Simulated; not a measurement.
# Te4Os2Sc12, PBE: a self-consistent calculation at fixed positions

Program: an electronic-structure code (development build), plane waves with its own PAW datasets. The cell is strained, with displaced atoms. It was generated, and needn't be a real material.

## Input

Lengths are in Å, energies in eV and positions fractional. Keys for the starting density, mixing and convergence are left out.

```yaml
crystal:
  lattice:
    - [7.540154, 0.155847, -0.290866]
    - [-3.782468, 6.523087, 4.07637]
    - [-0.294718, 0.018855, 7.829643]
  atoms:
    - { symbol: Te, position: [0.324474, 0.658424, 0.169281] }
    - { symbol: Te, position: [0.332802, 0.667476, 0.65787] }
    - { symbol: Te, position: [0.664383, 0.331711, 0.346074] }
    - { symbol: Te, position: [0.666615, 0.333599, 0.83852] }
    - { symbol: Os, position: [0.994387, 0.998365, 0.253615] }
    - { symbol: Os, position: [0.006095, 0.011573, 0.752217] }
    - { symbol: Sc, position: [0.619498, 0.001124, 0.251388] }
    - { symbol: Sc, position: [0.605471, 0.99467, 0.744197] }
    - { symbol: Sc, position: [0.386565, 0.373811, 0.063641] }
    - { symbol: Sc, position: [0.379829, 0.385974, 0.55487] }
    - { symbol: Sc, position: [0.994485, 0.604192, 0.448414] }
    - { symbol: Sc, position: [0.994561, 0.614117, 0.932824] }
    - { symbol: Sc, position: [0.235313, 0.993709, 0.005494] }
    - { symbol: Sc, position: [0.235541, 0.999272, 0.501001] }
    - { symbol: Sc, position: [0.764167, 0.76616, 0.108687] }
    - { symbol: Sc, position: [0.755138, 0.765972, 0.614026] }
    - { symbol: Sc, position: [0.997715, 0.242964, 0.37789] }
    - { symbol: Sc, position: [0.998021, 0.244754, 0.872935] }
kpoints:
  mp_grid: { grid: [3, 3, 3], shift: [0.5, 0.0, 0.5] }
magnetization:
  spin_polarized: false
scf:
  occupations: { method: fermi_dirac }
  lower_state_search: "off"
hamiltonian:
  pseudopotentials: { kind: paw }
  xc: pbe
basis:
  ecutwfc: 420
```

## Result

- Free energy: -76330.7878 eV per cell, -4240.5993 eV per atom (its zero depends on the PAW datasets)
- Energy extrapolated to zero smearing: -76330.5072 eV per cell
- Valence electrons: 228
- k-points at the start of the run: 14
- Spin: not polarised

Electrons near each atom are the smooth valence density's integral over a sphere (radii in Å: Te 1.40, Os 1.40, Sc 1.40). The spheres may overlap, only waves up to 11 Å⁻¹ are summed, and the values aren't ionic charges.

| Atom | Electrons |
|---|---|
| Te 1 | 14.29 |
| Te 2 | 14.31 |
| Te 3 | 14.31 |
| Te 4 | 14.30 |
| Os 5 | 14.98 |
| Os 6 | 15.00 |
| Sc 7 | 9.56 |
| Sc 8 | 9.54 |
| Sc 9 | 9.52 |
| Sc 10 | 9.56 |
| Sc 11 | 9.55 |
| Sc 12 | 9.54 |
| Sc 13 | 9.77 |
| Sc 14 | 9.76 |
| Sc 15 | 9.72 |
| Sc 16 | 9.72 |
| Sc 17 | 9.77 |
| Sc 18 | 9.77 |

Long-wave Fourier components of the smooth valence density, as its integral over the cell times exp(-iG·r), in electrons:

| h k l | d, Å | Re | Im |
|---|---|---|---|
| 0 1 1 | 6.741 | 0.75 | -0.04 |
| 0 0 1 | 6.699 | -2.56 | 0.41 |
| 1 0 0 | 6.650 | 13.5 | 0.00 |
| 0 1 0 | 6.587 | 12.2 | -1.70 |
| 1 -1 0 | 6.417 | 11.6 | 1.14 |
| 1 -1 -1 | 5.636 | 0.67 | -1.22 |
| 1 0 1 | 5.222 | 0.81 | 0.67 |
| 1 0 -1 | 4.338 | 1.18 | 0.11 |
| 1 -2 -1 | 4.229 | 0.29 | 0.33 |
| 1 1 1 | 4.161 | 3.41 | -0.71 |
| 1 -1 1 | 4.027 | 1.36 | -2.89 |
| 0 1 2 | 3.906 | 22.5 | 0.12 |
| 1 1 0 | 3.862 | 32.6 | 6.88 |
| 0 2 1 | 3.840 | -0.17 | -0.60 |

This state isn't known to be the ground state.
